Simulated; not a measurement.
# YbZn2, PBE with spin-orbit coupling: a self-consistent calculation at fixed positions

Program: an electronic-structure code (development build), plane waves with its own PAW datasets. The cell is a known structure type with other elements put in, then strained and with its atoms displaced. It was generated, and needn't be a real material.

## Input

Lengths are in Å, energies in eV and positions fractional. Keys for the starting density, mixing and convergence are left out.

```yaml
crystal:
  lattice:
    - [2.19916, 3.662498, 0.007792]
    - [-2.155911, 3.637528, 0.034801]
    - [-0.019465, 0.017722, 3.138373]
  atoms:
    - { symbol: Yb, position: [0.074367, 0.999146, 0.988263] }
    - { symbol: Zn, position: [0.354336, 0.303518, 0.513142] }
    - { symbol: Zn, position: [0.639556, 0.668643, 0.523095] }
kpoints:
  mp_grid: { grid: [5, 5, 6], shift: [0.5, 0.0, 0.5] }
magnetization:
  noncollinear: true
  spin_orbit: true
scf:
  occupations: { method: fermi_dirac }
hamiltonian:
  pseudopotentials: { kind: paw_fr }
  xc: pbe
basis:
  ecutwfc: 420
```

## Result

- Free energy: -20449.0654 eV per cell, -6816.3551 eV per atom (its zero depends on the PAW datasets)
- Energy extrapolated to zero smearing: -20448.9956 eV per cell
- Valence electrons: 48
- k-points at the start of the run: 75
- Spin: spinor wavefunctions, with every site's spin moment under 0.01 μB

Electrons near each atom are the smooth valence density's integral over a sphere (radii in Å: Yb 1.40, Zn 1.40). The spheres may overlap, only waves up to 11 Å⁻¹ are summed, and the values aren't ionic charges.

| Atom | Electrons |
|---|---|
| Yb 1 | 22.34 |
| Zn 2 | 11.67 |
| Zn 3 | 11.66 |

Long-wave Fourier components of the smooth valence density, as its integral over the cell times exp(-iG·r), in electrons:

| h k l | d, Å | Re | Im |
|---|---|---|---|
| 1 0 0 | 3.759 | 4.66 | -8.60 |
| 0 1 0 | 3.720 | 10.7 | -0.58 |
| 1 1 0 | 3.650 | 7.86 | -9.08 |
| 0 0 1 | 3.138 | -0.47 | 3.23 |
| 0 1 1 | 2.419 | 19.7 | 0.98 |
| 1 0 -1 | 2.415 | 21.5 | -5.94 |
| 1 0 1 | 2.403 | 21.7 | -6.17 |
| 1 1 1 | 2.393 | 20.0 | -5.30 |
| 0 1 -1 | 2.379 | 20.1 | 0.33 |
| 1 1 -1 | 2.366 | 18.0 | -5.68 |
| 1 -1 0 | 2.177 | 24.5 | -6.76 |
| 2 1 0 | 2.135 | 20.4 | -8.47 |
| 1 2 0 | 2.114 | 24.1 | -2.99 |
| 2 0 0 | 1.880 | 3.99 | -8.98 |

This state isn't known to be the ground state.
